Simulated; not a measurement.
# Pr2O2Te, PBEsol: a self-consistent calculation at fixed positions

Program: an electronic-structure code (development build), plane waves with its own PAW datasets. The cell is strained, with displaced atoms. It was generated, and needn't be a real material.

## Input

Lengths are in Å, energies in eV and positions fractional. Keys for the starting density, mixing and convergence are left out.

```yaml
crystal:
  lattice:
    - [0.016667, 4.258415, 0.086415]
    - [3.978751, 0.016667, 0.117222]
    - [1.811914, 2.000575, -6.01417]
  atoms:
    - { symbol: Pr, position: [0.319898, 0.340939, 0.304956] }
    - { symbol: Pr, position: [0.68647, 0.651126, 0.70635] }
    - { symbol: O, position: [0.240537, 0.801388, 0.517881] }
    - { symbol: O, position: [0.786888, 0.287281, 0.508874] }
    - { symbol: Te, position: [0.010159, 0.063611, 0.957373] }
kpoints:
  mp_grid: { grid: [5, 5, 3], shift: [0.5, 0.0, 0.0] }
magnetization:
  spin_polarized: true
scf:
  occupations: { method: fermi_dirac, width: 0.0204 }
hamiltonian:
  pseudopotentials: { kind: paw }
  xc: pbesol
basis:
  ecutwfc: 420
```

## Result

- Free energy: -21714.4958 eV per cell, -4342.8992 eV per atom (its zero depends on the PAW datasets)
- Energy extrapolated to zero smearing: -21714.4865 eV per cell
- Valence electrons: 54
- k-points at the start of the run: 38
- Spin: collinear
- Total spin moment of the cell: about 4.0 μB

Electrons near each atom are the smooth valence density's integral over a sphere (radii in Å: Pr 1.40, O 0.95, Te 1.40). The spheres may overlap, only waves up to 11 Å⁻¹ are summed, and the values aren't ionic charges. The spin moments are the program's own, from other spheres that don't overlap.

| Atom | Electrons | Spin moment, μB |
|---|---|---|
| Pr 1 | 10.49 | 1.89 |
| Pr 2 | 10.56 | 1.76 |
| O 3 | 5.64 | -0.06 |
| O 4 | 5.67 | -0.06 |
| Te 5 | 14.23 | -0.06 |

Long-wave Fourier components of the smooth valence density, as its integral over the cell times exp(-iG·r), in electrons:

| h k l | d, Å | Re | Im |
|---|---|---|---|
| 0 0 1 | 6.104 | -4.18 | 4.87 |
| 1 0 0 | 4.072 | 6.88 | -0.73 |
| 1 0 1 | 3.966 | -1.34 | 3.20 |
| 0 1 0 | 3.846 | 2.50 | -4.78 |
| 0 1 1 | 3.714 | 1.41 | -1.16 |
| 0 0 2 | 3.052 | 7.80 | 4.05 |
| 1 0 -1 | 3.005 | 18.6 | -2.86 |
| 0 1 -1 | 2.932 | 17.6 | -5.06 |
| 1 1 1 | 2.913 | 11.5 | 1.75 |
| 1 -1 0 | 2.895 | 10.6 | 0.86 |
| 1 0 2 | 2.881 | 18.0 | 3.07 |
| 0 1 2 | 2.762 | 18.7 | 0.37 |
| 1 1 0 | 2.707 | 10.3 | -6.81 |
| 1 -1 1 | 2.631 | 13.6 | 5.63 |

This state isn't known to be the ground state. An open f shell has many self-consistent states, and a run often ends in a higher one.
